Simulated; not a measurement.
# Bi8Ti4, r2SCAN: a self-consistent calculation at fixed positions

Program: an electronic-structure code (development build), plane waves with its own PAW datasets. The cell matches entry 2241797 of the Crystallography Open Database, at 1.021 times its volume per atom.

## Input

Lengths are in Å, energies in eV and positions fractional. Keys for the starting density, mixing and convergence are left out.

```yaml
crystal:
  lattice:
    - [-5.806025, 0.0, 0.0]
    - [2.903012, 0.0, 9.812609]
    - [2.903012, 5.194093, 0.0]
  atoms:
    - { symbol: Bi, position: [0.04615, 0.0923, 0.25] }
    - { symbol: Bi, position: [0.20385, 0.4077, 0.25] }
    - { symbol: Bi, position: [0.95385, 0.9077, 0.75] }
    - { symbol: Bi, position: [0.79615, 0.5923, 0.75] }
    - { symbol: Bi, position: [0.4571, 0.25, 0.9142] }
    - { symbol: Bi, position: [0.7929, 0.25, 0.5858] }
    - { symbol: Bi, position: [0.5429, 0.75, 0.0858] }
    - { symbol: Bi, position: [0.2071, 0.75, 0.4142] }
    - { symbol: Ti, position: [0.49898, 0.99796, 0.25] }
    - { symbol: Ti, position: [0.75102, 0.50204, 0.25] }
    - { symbol: Ti, position: [0.50102, 0.00204, 0.75] }
    - { symbol: Ti, position: [0.24898, 0.49796, 0.75] }
kpoints:
  mp_grid: { grid: [4, 2, 4], shift: [0.0, 0.0, 0.0] }
magnetization:
  spin_polarized: false
scf:
  occupations: { method: fermi_dirac }
  lower_state_search: "off"
hamiltonian:
  pseudopotentials: { kind: paw }
  xc: r2scan
basis:
  ecutwfc: 500
```

## Result

- Free energy: -109307.9793 eV per cell, -9108.9983 eV per atom (its zero depends on the PAW datasets)
- Energy extrapolated to zero smearing: -109307.8684 eV per cell
- Valence electrons: 168
- k-points at the start of the run: 14
- Spin: not polarised

Electrons near each atom are the smooth valence density's integral over a sphere (radii in Å: Bi 1.40, Ti 1.40). The spheres may overlap, only waves up to 11 Å⁻¹ are summed, and the values aren't ionic charges.

| Atom | Electrons |
|---|---|
| Bi 1 | 12.90 |
| Bi 2 | 12.90 |
| Bi 3 | 12.90 |
| Bi 4 | 12.90 |
| Bi 5 | 12.92 |
| Bi 6 | 12.92 |
| Bi 7 | 12.92 |
| Bi 8 | 12.92 |
| Ti 9 | 10.75 |
| Ti 10 | 10.75 |
| Ti 11 | 10.75 |
| Ti 12 | 10.75 |

Long-wave Fourier components of the smooth valence density, as the integral over the cell of the density times exp(-iG·r), in electrons:

| h k l | d, Å | Re | Im |
|---|---|---|---|
| 1 0 0 | 4.907 | -6.69 | 0.00 |
| 1 0 -1 | 4.907 | -6.69 | 0.00 |
| 1 -1 0 | 4.907 | -6.69 | 0.00 |
| 1 -1 -1 | 4.907 | 6.69 | 0.00 |
| 0 2 0 | 4.906 | 11.1 | 0.00 |
| 0 1 1 | 4.591 | -1.09 | 0.00 |
| 0 1 -1 | 4.591 | 1.09 | 0.00 |
| 1 1 0 | 4.006 | -6.24 | 0.00 |
| 1 1 -1 | 4.006 | 6.24 | 0.00 |
| 1 -2 0 | 4.006 | -6.23 | 0.00 |
| 1 -2 -1 | 4.006 | -6.23 | 0.00 |
| 1 2 0 | 3.103 | 15.2 | 0.00 |
| 1 -3 0 | 3.103 | 15.2 | 0.00 |
| 1 2 -1 | 3.103 | 15.2 | 0.00 |

This state isn't known to be the ground state.
